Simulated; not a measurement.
# F6Rb2Th, a composed functional: a self-consistent calculation at fixed positions

Program: an electronic-structure code (development build), plane waves with its own PAW datasets. The cell matches entry 2310863 of the Crystallography Open Database, at 1.000 times its volume per atom.

## Input

Lengths are in Å, energies in eV and positions fractional. Keys for the starting density, mixing and convergence are left out.

```yaml
crystal:
  lattice:
    - [3.425192, 5.932603, 0.0]
    - [-3.425192, 5.932603, 0.0]
    - [0.0, 0.0, 3.830215]
  atoms:
    - { symbol: F, position: [0.22, 0.78, 0.5] }
    - { symbol: F, position: [0.78, 0.0, 0.5] }
    - { symbol: F, position: [0.0, 0.22, 0.5] }
    - { symbol: Rb, position: [0.3333, 0.3334, 0.5] }
    - { symbol: Rb, position: [0.6667, 0.6666, 0.5] }
    - { symbol: F, position: [0.64, 0.36, 0.0] }
    - { symbol: F, position: [0.36, 0.0, 0.0] }
    - { symbol: F, position: [0.0, 0.64, 0.0] }
    - { symbol: Th, position: [0.0, 0.0, 0.0] }
kpoints:
  mp_grid: { grid: [2, 2, 3], shift: [0, 0, 0] }
magnetization:
  spin_polarized: false
scf:
  occupations: { method: fermi_dirac }
hamiltonian:
  pseudopotentials: { kind: paw }
  xc:
    exchange: pbe
    correlation: pbe
    exx: { coeff: 0.211, omega: 0.273 }
basis:
  ecutwfc: 420
```

## Result

The hybrid ran on the mesh above. Its free energy and density were then corrected to a 3×3×5 mesh, by adding the change that a PBE run showed between the two meshes.

- Free energy: -24638.9880 eV per cell, -2737.6653 eV per atom (its zero depends on the PAW datasets)
- Valence electrons: 72
- k-points at the start of the run: 6
- Spin: not polarised

Electrons near each atom are the smooth valence density's integral over a sphere (radii in Å: F 0.96, Rb 1.40, Th 1.40). The spheres may overlap, only waves up to 11 Å⁻¹ are summed, and the values aren't ionic charges.

| Atom | Electrons |
|---|---|
| F 1 | 6.76 |
| F 2 | 6.76 |
| F 3 | 6.76 |
| Rb 4 | 7.49 |
| Rb 5 | 7.49 |
| F 6 | 6.72 |
| F 7 | 6.72 |
| F 8 | 6.72 |
| Th 9 | 8.29 |

Long-wave Fourier components of the smooth valence density, as its integral over the cell times exp(-iG·r), in electrons:

| h k l | d, Å | Re | Im |
|---|---|---|---|
| 0 1 0 | 5.933 | 8.56 | 0.00 |
| 1 0 0 | 5.933 | 8.57 | 0.00 |
| 1 1 0 | 5.933 | 8.57 | 0.00 |
| 0 0 1 | 3.830 | -5.29 | 0.00 |
| 1 -1 0 | 3.425 | 2.64 | -5.68 |
| 1 2 0 | 3.425 | 2.64 | -5.68 |
| 2 1 0 | 3.425 | 2.64 | 5.68 |
| 0 1 1 | 3.218 | -0.61 | 0.00 |
| 0 1 -1 | 3.218 | -0.61 | 0.00 |
| 1 0 1 | 3.218 | -0.61 | 0.00 |
| 1 0 -1 | 3.218 | -0.61 | 0.00 |
| 1 1 1 | 3.218 | -0.61 | 0.00 |
| 1 1 -1 | 3.218 | -0.61 | 0.00 |
| 0 2 0 | 2.966 | -1.66 | 0.00 |

This state isn't known to be the ground state.
